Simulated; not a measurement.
# Pt4Ho2, ωPBEh: a self-consistent calculation at fixed positions

Program: an electronic-structure code (development build), plane waves with its own PAW datasets. The cell matches entry 1523545 of the Crystallography Open Database, at 1.021 times its volume per atom.

## Input

Lengths are in Å, energies in eV and positions fractional. Keys for the starting density, mixing and convergence are left out.

```yaml
crystal:
  lattice:
    - [0.0, 3.821722, 3.821722]
    - [3.821722, 0.0, 3.821722]
    - [3.821722, 3.821722, 0.0]
  atoms:
    - { symbol: Pt, position: [0.625, 0.625, 0.625] }
    - { symbol: Pt, position: [0.125, 0.625, 0.625] }
    - { symbol: Pt, position: [0.625, 0.625, 0.125] }
    - { symbol: Pt, position: [0.625, 0.125, 0.625] }
    - { symbol: Ho, position: [0.0, 0.0, 0.0] }
    - { symbol: Ho, position: [0.25, 0.25, 0.25] }
kpoints:
  mp_grid: { grid: [2, 2, 2], shift: [0, 0, 0] }
magnetization:
  spin_polarized: false
scf:
  occupations: { method: fermi_dirac }
hamiltonian:
  pseudopotentials: { kind: paw }
  xc: wpbeh
basis:
  ecutwfc: 420
```

## Result

The hybrid ran on the mesh above. Its free energy and density were then corrected to a 4×4×4 mesh, by adding the change that a PBE run showed between the two meshes.

- Free energy: -72676.6769 eV per cell, -12112.7795 eV per atom (its zero depends on the PAW datasets)
- Valence electrons: 114
- Spin: not polarised

Electrons near each atom are the smooth valence density's integral over a sphere (radii in Å: Pt 1.40, Ho 1.40). The spheres may overlap, only waves up to 11 Å⁻¹ are summed, and the values aren't ionic charges.

| Atom | Electrons |
|---|---|
| Pt 1 | 17.14 |
| Pt 2 | 17.14 |
| Pt 3 | 17.14 |
| Pt 4 | 17.14 |
| Ho 5 | 18.82 |
| Ho 6 | 18.82 |

Long-wave Fourier components of the smooth valence density, as its integral over the cell times exp(-iG·r), in electrons:

| h k l | d, Å | Re | Im |
|---|---|---|---|
| 0 1 0 | 4.413 | -3.42 | 3.42 |
| 1 0 0 | 4.413 | -3.42 | 3.42 |
| 1 1 1 | 4.413 | -3.42 | -3.42 |
| 0 0 1 | 4.413 | -3.42 | 3.42 |
| 0 1 -1 | 2.702 | 24.7 | 0.00 |
| 1 0 -1 | 2.702 | 24.7 | 0.00 |
| 1 2 1 | 2.702 | 24.7 | 0.00 |
| 1 -1 0 | 2.702 | 24.7 | 0.00 |
| 2 1 1 | 2.702 | 24.7 | 0.00 |
| 1 1 2 | 2.702 | 24.7 | 0.00 |
| 1 2 0 | 2.305 | 22.1 | 22.1 |
| 2 1 0 | 2.305 | 22.1 | 22.1 |
| 2 2 1 | 2.305 | 22.1 | -22.1 |
| 0 2 1 | 2.305 | 22.2 | 22.2 |

This state isn't known to be the ground state.
